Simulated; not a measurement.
# P2ZrH2O6, r2SCAN: a self-consistent calculation at fixed positions

Program: an electronic-structure code (development build), plane waves with its own PAW datasets. The cell is strained, with displaced atoms. It was generated, and needn't be a real material.

## Input

Lengths are in Å, energies in eV and positions fractional. Keys for the starting density, mixing and convergence are left out.

```yaml
crystal:
  lattice:
    - [5.495125, -0.002114, -0.02524]
    - [-2.749393, 4.679492, 0.063054]
    - [-0.02599, 0.059967, 5.654729]
  atoms:
    - { symbol: P, position: [0.312901, 0.6556, 0.275871] }
    - { symbol: P, position: [0.687192, 0.347566, 0.702161] }
    - { symbol: Zr, position: [0.987777, 0.981361, 0.003073] }
    - { symbol: H, position: [0.327511, 0.671796, 0.565838] }
    - { symbol: H, position: [0.675615, 0.312386, 0.453089] }
    - { symbol: O, position: [0.176403, 0.83041, 0.211106] }
    - { symbol: O, position: [0.184832, 0.339842, 0.220441] }
    - { symbol: O, position: [0.627125, 0.802378, 0.211693] }
    - { symbol: O, position: [0.806576, 0.188872, 0.790096] }
    - { symbol: O, position: [0.807602, 0.608966, 0.77398] }
    - { symbol: O, position: [0.338836, 0.165918, 0.77932] }
kpoints:
  mp_grid: { grid: [4, 4, 3], shift: [0.5, 0.5, 0.5] }
magnetization:
  spin_polarized: false
scf:
  occupations: { method: methfessel_paxton, width: 0.0485 }
  lower_state_search: "off"
hamiltonian:
  pseudopotentials: { kind: paw }
  xc: r2scan
basis:
  ecutwfc: 500
```

## Result

- Free energy: -9162.9632 eV per cell, -832.9967 eV per atom (its zero depends on the PAW datasets)
- Energy extrapolated to zero smearing: -9162.9632 eV per cell
- Valence electrons: 60
- k-points at the start of the run: 24
- Spin: not polarised

Electrons near each atom are the smooth valence density's integral over a sphere (radii in Å: P 1.39, Zr 1.40, H 0.66, O 0.95). The spheres may overlap, only waves up to 11 Å⁻¹ are summed, and the values aren't ionic charges.

| Atom | Electrons |
|---|---|
| P 1 | 8.58 |
| P 2 | 10.17 |
| Zr 3 | 10.14 |
| H 4 | 0.63 |
| H 5 | 0.77 |
| O 6 | 6.00 |
| O 7 | 5.94 |
| O 8 | 5.96 |
| O 9 | 6.10 |
| O 10 | 6.24 |
| O 11 | 5.80 |

Long-wave Fourier components of the smooth valence density, as the integral over the cell of the density times exp(-iG·r), in electrons:

| h k l | d, Å | Re | Im |
|---|---|---|---|
| 0 0 1 | 5.654 | 12.8 | 0.03 |
| 1 -1 0 | 4.739 | 6.82 | -1.78 |
| 1 0 0 | 4.737 | 6.95 | 0.26 |
| 0 1 0 | 4.678 | 6.28 | -0.19 |
| 1 -1 -1 | 3.666 | -4.89 | 2.15 |
| 0 1 1 | 3.642 | 22.3 | -0.01 |
| 1 0 1 | 3.636 | -5.52 | 0.24 |
| 1 0 -1 | 3.626 | 21.9 | 0.26 |
| 1 -1 1 | 3.599 | 21.6 | -1.99 |
| 0 1 -1 | 3.567 | -4.40 | 1.98 |
| 0 0 2 | 2.827 | -19.5 | -1.29 |
| 2 -1 0 | 2.748 | 0.95 | -3.26 |
| 1 -2 0 | 2.713 | 1.12 | -0.68 |
| 1 1 0 | 2.711 | 1.18 | -2.31 |

This state isn't known to be the ground state.
